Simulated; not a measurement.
# TlClO10NaSn2H, LDA: a self-consistent calculation at fixed positions

Program: an electronic-structure code (development build), plane waves with its own PAW datasets. The cell is a stack of two films. It was generated, and needn't be a real material.

## Input

Lengths are in Å, energies in eV and positions fractional. Keys for the starting density, mixing and convergence are left out.

```yaml
crystal:
  lattice:
    - [5.445608, -0.02296, -0.024139]
    - [2.70292, 4.607902, 0.004059]
    - [-0.039802, 0.030708, 9.111807]
  atoms:
    - { symbol: Tl, position: [0.747804, 0.040526, 0.334793] }
    - { symbol: Cl, position: [0.063637, 0.347808, 0.096294] }
    - { symbol: O, position: [0.264481, 0.514721, 0.157431] }
    - { symbol: O, position: [0.204068, 0.039241, 0.158788] }
    - { symbol: O, position: [0.720683, 0.573684, 0.142838] }
    - { symbol: O, position: [0.363201, 0.710483, 0.385423] }
    - { symbol: Na, position: [0.126397, 0.186041, 0.548679] }
    - { symbol: Sn, position: [0.121461, 0.204414, 0.926647] }
    - { symbol: Sn, position: [0.46869, 0.534462, 0.689754] }
    - { symbol: H, position: [0.786553, 0.908113, 0.816924] }
    - { symbol: O, position: [0.954386, 0.009489, 0.683772] }
    - { symbol: O, position: [0.651939, 0.190961, 0.906792] }
    - { symbol: O, position: [0.64075, 0.735899, 0.933634] }
    - { symbol: O, position: [0.959027, 0.575226, 0.705556] }
    - { symbol: O, position: [0.073461, 0.686182, 0.933529] }
    - { symbol: O, position: [0.519333, 0.054581, 0.705407] }
kpoints:
  mp_grid: { grid: [4, 4, 2], shift: [0.5, 0.5, 0.0] }
magnetization:
  spin_polarized: false
scf:
  occupations: { method: gaussian, width: 0.0171 }
  lower_state_search: "off"
hamiltonian:
  pseudopotentials: { kind: paw }
  xc: lda
total_charge: 2
basis:
  ecutwfc: 420
```

## Result

- Free energy: -30949.2301 eV per cell, -1934.3269 eV per atom (its zero depends on the PAW datasets)
- Energy extrapolated to zero smearing: -30949.2286 eV per cell
- Valence electrons: 116
- k-points at the start of the run: 16
- Spin: not polarised

Electrons near each atom are the smooth valence density's integral over a sphere (radii in Å: Tl 1.40, Cl 1.28, O 0.95, Na 1.40, Sn 1.40, H 0.66). The spheres may overlap, only waves up to 11 Å⁻¹ are summed, and the values aren't ionic charges.

| Atom | Electrons |
|---|---|
| Tl 1 | 10.98 |
| Cl 2 | 8.65 |
| O 3 | 5.27 |
| O 4 | 5.67 |
| O 5 | 5.37 |
| O 6 | 5.14 |
| Na 7 | 8.48 |
| Sn 8 | 13.10 |
| Sn 9 | 11.67 |
| H 10 | 0.41 |
| O 11 | 5.28 |
| O 12 | 5.26 |
| O 13 | 5.18 |
| O 14 | 5.24 |
| O 15 | 5.22 |
| O 16 | 5.27 |

Long-wave Fourier components of the smooth valence density, as its integral over the cell times exp(-iG·r), in electrons:

| h k l | d, Å | Re | Im |
|---|---|---|---|
| 0 0 1 | 9.111 | 13.6 | 13.6 |
| 1 0 0 | 4.708 | 7.01 | -6.11 |
| 1 1 0 | 4.674 | 0.05 | -6.04 |
| 0 1 0 | 4.619 | 1.59 | -8.73 |
| 0 0 2 | 4.556 | -6.35 | -5.16 |
| 1 0 -1 | 4.202 | 8.31 | -0.72 |
| 1 1 -1 | 4.165 | -12.5 | -4.43 |
| 1 0 1 | 4.164 | 7.57 | -2.66 |
| 1 1 1 | 4.152 | -13.8 | -6.03 |
| 0 1 1 | 4.131 | -4.98 | -5.64 |
| 0 1 -1 | 4.109 | -10.6 | 0.52 |
| 1 0 -2 | 3.292 | 22.0 | -5.77 |
| 1 1 -2 | 3.269 | 1.63 | -16.8 |
| 1 0 2 | 3.256 | 0.84 | -11.5 |

This state isn't known to be the ground state.
